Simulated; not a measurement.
# TiCs2Cl6, a composed functional: a self-consistent calculation at fixed positions

Program: an electronic-structure code (development build), plane waves with its own PAW datasets. The cell is strained, with displaced atoms. It was generated, and needn't be a real material.

## Input

Lengths are in Å, energies in eV and positions fractional. Keys for the starting density, mixing and convergence are left out.

```yaml
crystal:
  lattice:
    - [0.044584, 5.076351, 5.179957]
    - [5.202775, 0.009858, 5.214683]
    - [5.133983, 5.042284, 0.07865]
  atoms:
    - { symbol: Ti, position: [0.017074, 0.992173, 0.010341] }
    - { symbol: Cs, position: [0.2014, 0.262563, 0.246235] }
    - { symbol: Cs, position: [0.694385, 0.76594, 0.74678] }
    - { symbol: Cl, position: [0.776727, 0.189793, 0.279629] }
    - { symbol: Cl, position: [0.247032, 0.775336, 0.200986] }
    - { symbol: Cl, position: [0.204494, 0.74949, 0.811319] }
    - { symbol: Cl, position: [0.770947, 0.267585, 0.758285] }
    - { symbol: Cl, position: [0.256258, 0.246166, 0.751252] }
    - { symbol: Cl, position: [0.761011, 0.744028, 0.254243] }
kpoints:
  mp_grid: { grid: [3, 3, 3], shift: [0.0, 0.5, 0.0] }
magnetization:
  spin_polarized: false
scf:
  occupations: { method: fermi_dirac }
  lower_state_search: "off"
hamiltonian:
  pseudopotentials: { kind: paw }
  xc: { exchange: { slater: 0.58, rpw86: 0.42 }, correlation: pbesol }
basis:
  ecutwfc: 420
```

## Result

- Free energy: -19975.9233 eV per cell, -2219.5470 eV per atom (its zero depends on the PAW datasets)
- Energy extrapolated to zero smearing: -19975.9232 eV per cell
- Valence electrons: 72
- k-points at the start of the run: 14
- Spin: not polarised

Electrons near each atom are the smooth valence density's integral over a sphere (radii in Å: Ti 1.40, Cs 1.40, Cl 1.28). The spheres may overlap, only waves up to 11 Å⁻¹ are summed, and the values aren't ionic charges.

| Atom | Electrons |
|---|---|
| Ti 1 | 11.01 |
| Cs 2 | 6.67 |
| Cs 3 | 6.67 |
| Cl 4 | 6.17 |
| Cl 5 | 6.26 |
| Cl 6 | 6.20 |
| Cl 7 | 6.14 |
| Cl 8 | 6.13 |
| Cl 9 | 6.14 |

Long-wave Fourier components of the smooth valence density, as the integral over the cell of the density times exp(-iG·r), in electrons:

| h k l | d, Å | Re | Im |
|---|---|---|---|
| 1 1 1 | 5.961 | 13.8 | -1.31 |
| 0 1 0 | 5.946 | 12.6 | 0.77 |
| 1 0 0 | 5.894 | 13.4 | -0.92 |
| 0 0 1 | 5.841 | 13.1 | -0.65 |
| 1 1 0 | 5.157 | 8.53 | -2.48 |
| 0 1 1 | 5.145 | 9.36 | 1.72 |
| 1 0 1 | 5.054 | 9.51 | -9.69 |
| 1 2 1 | 3.683 | 7.49 | -2.12 |
| 2 1 1 | 3.625 | 6.35 | 4.69 |
| 1 -1 0 | 3.614 | 7.63 | 1.64 |
| 1 0 -1 | 3.603 | 7.83 | -1.93 |
| 1 1 2 | 3.597 | 8.37 | 2.44 |
| 0 1 -1 | 3.594 | 6.86 | 5.78 |
| 2 2 1 | 3.128 | 9.04 | -1.88 |

This state isn't known to be the ground state.
